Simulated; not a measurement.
# H2Be, a composed functional: a self-consistent calculation at fixed positions

Program: an electronic-structure code (development build), plane waves with its own PAW datasets. The cell is a known structure type with other elements put in, then strained and with its atoms displaced. It was generated, and needn't be a real material.

## Input

Lengths are in Å, energies in eV and positions fractional. Keys for the starting density, mixing and convergence are left out.

```yaml
crystal:
  lattice:
    - [-0.002058, 1.776937, 1.768817]
    - [1.772066, 0.001253, 1.765506]
    - [1.773419, 1.774979, -0.0001]
  atoms:
    - { symbol: H, position: [0.238819, 0.242555, 0.310171] }
    - { symbol: H, position: [0.730928, 0.735543, 0.783793] }
    - { symbol: Be, position: [0.019671, 0.983363, 0.013663] }
kpoints:
  mp_grid: { grid: [9, 9, 9], shift: [0.5, 0.0, 0.0] }
magnetization:
  spin_polarized: false
scf:
  occupations: { method: gaussian, width: 0.027 }
  lower_state_search: "off"
hamiltonian:
  pseudopotentials: { kind: paw }
  xc: { exchange: { rpw86: 0.71, slater: 0.29 }, correlation: lyp }
basis:
  ecutwfc: 420
```

## Result

- Free energy: -121.1397 eV per cell, -40.3799 eV per atom (its zero depends on the PAW datasets)
- Energy extrapolated to zero smearing: -121.1396 eV per cell
- Valence electrons: 4
- k-points at the start of the run: 365
- Spin: not polarised

Electrons near each atom are the smooth valence density's integral over a sphere (radii in Å: H 0.66, Be 1.31). The spheres may overlap, only waves up to 11 Å⁻¹ are summed, and the values aren't ionic charges.

| Atom | Electrons |
|---|---|
| H 1 | 0.86 |
| H 2 | 0.85 |
| Be 3 | 3.24 |

Long-wave Fourier components of the smooth valence density, as its integral over the cell times exp(-iG·r), in electrons:

| h k l | d, Å | Re | Im |
|---|---|---|---|
| 1 0 0 | 2.049 | 0.08 | -0.03 |
| 0 0 1 | 2.046 | 0.02 | 0.03 |
| 1 1 1 | 2.046 | 0.24 | -0.03 |
| 0 1 0 | 2.044 | 0.08 | 0.01 |
| 1 0 1 | 1.775 | -0.87 | 0.18 |
| 0 1 1 | 1.774 | -0.86 | 0.23 |
| 1 1 0 | 1.767 | -0.88 | -0.17 |
| 1 -1 0 | 1.255 | 0.37 | 0.02 |
| 1 1 2 | 1.254 | 0.33 | -0.16 |
| 2 1 1 | 1.254 | 0.37 | 0.00 |
| 1 0 -1 | 1.253 | 0.33 | 0.16 |
| 0 1 -1 | 1.251 | 0.34 | 0.14 |
| 1 2 1 | 1.251 | 0.37 | -0.03 |
| 2 1 2 | 1.070 | -0.09 | 0.03 |

This state isn't known to be the ground state.
